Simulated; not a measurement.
# Pd3S8As2, r2SCAN: a self-consistent calculation at fixed positions

Program: an electronic-structure code (development build), plane waves with its own PAW datasets. The cell is disordered. It was generated, and needn't be a real material.

## Input

Lengths are in Å, energies in eV and positions fractional. Keys for the starting density, mixing and convergence are left out.

```yaml
crystal:
  lattice:
    - [6.005496, 0.574918, -0.406655]
    - [-0.415462, 7.212706, 1.04495]
    - [-0.32638, -0.498248, 6.893868]
  atoms:
    - { symbol: Pd, position: [0.037872, 0.310651, 0.109149] }
    - { symbol: Pd, position: [0.457406, 0.033543, 0.181304] }
    - { symbol: Pd, position: [0.706723, 0.657233, 0.118544] }
    - { symbol: S, position: [0.999292, 0.926366, 0.31913] }
    - { symbol: S, position: [0.658914, 0.190732, 0.840168] }
    - { symbol: S, position: [0.303348, 0.436107, 0.793058] }
    - { symbol: S, position: [0.829237, 0.525583, 0.749253] }
    - { symbol: S, position: [0.068238, 0.5488, 0.441306] }
    - { symbol: S, position: [0.524752, 0.725825, 0.489765] }
    - { symbol: As, position: [0.785498, 0.231522, 0.46204] }
    - { symbol: As, position: [0.177104, 0.817302, 0.710066] }
    - { symbol: S, position: [0.214039, 0.690091, 0.107691] }
    - { symbol: S, position: [0.316421, 0.157431, 0.549566] }
kpoints:
  mp_grid: { grid: [3, 3, 3], shift: [0.0, 0.5, 0.0] }
magnetization:
  spin_polarized: false
scf:
  occupations: { method: fermi_dirac }
  lower_state_search: "off"
hamiltonian:
  pseudopotentials: { kind: paw }
  xc: r2scan
basis:
  ecutwfc: 500
```

## Result

- Free energy: -37920.6182 eV per cell, -2916.9706 eV per atom (its zero depends on the PAW datasets)
- Energy extrapolated to zero smearing: -37920.4358 eV per cell
- Valence electrons: 132
- k-points at the start of the run: 14
- Spin: not polarised

Electrons near each atom are the smooth valence density's integral over a sphere (radii in Å: Pd 1.40, S 1.32, As 1.40). The spheres may overlap, only waves up to 11 Å⁻¹ are summed, and the values aren't ionic charges.

| Atom | Electrons |
|---|---|
| Pd 1 | 16.87 |
| Pd 2 | 16.85 |
| Pd 3 | 16.84 |
| S 4 | 4.94 |
| S 5 | 4.93 |
| S 6 | 4.92 |
| S 7 | 4.92 |
| S 8 | 4.95 |
| S 9 | 4.92 |
| As 10 | 13.45 |
| As 11 | 13.45 |
| S 12 | 4.97 |
| S 13 | 4.93 |

Long-wave Fourier components of the smooth valence density, as its integral over the cell times exp(-iG·r), in electrons:

| h k l | d, Å | Re | Im |
|---|---|---|---|
| 0 1 0 | 7.275 | 0.05 | -2.66 |
| 0 0 1 | 6.848 | 6.27 | -20.6 |
| 1 0 0 | 5.998 | 6.18 | 1.88 |
| 0 1 1 | 5.193 | -14.6 | -2.89 |
| 1 0 -1 | 4.816 | -14.8 | -4.38 |
| 0 1 -1 | 4.803 | -1.03 | 10.4 |
| 1 1 0 | 4.715 | -9.14 | -18.6 |
| 1 -1 0 | 4.546 | -23.8 | -3.80 |
| 1 0 1 | 4.260 | 10.4 | 3.48 |
| 1 -1 -1 | 4.063 | -0.96 | 5.62 |
| 1 1 -1 | 3.970 | -9.48 | -36.7 |
| 1 1 1 | 3.802 | -39.1 | 16.1 |
| 0 2 0 | 3.637 | -20.0 | -9.16 |
| 1 -1 1 | 3.561 | 20.5 | 1.80 |

This state isn't known to be the ground state.
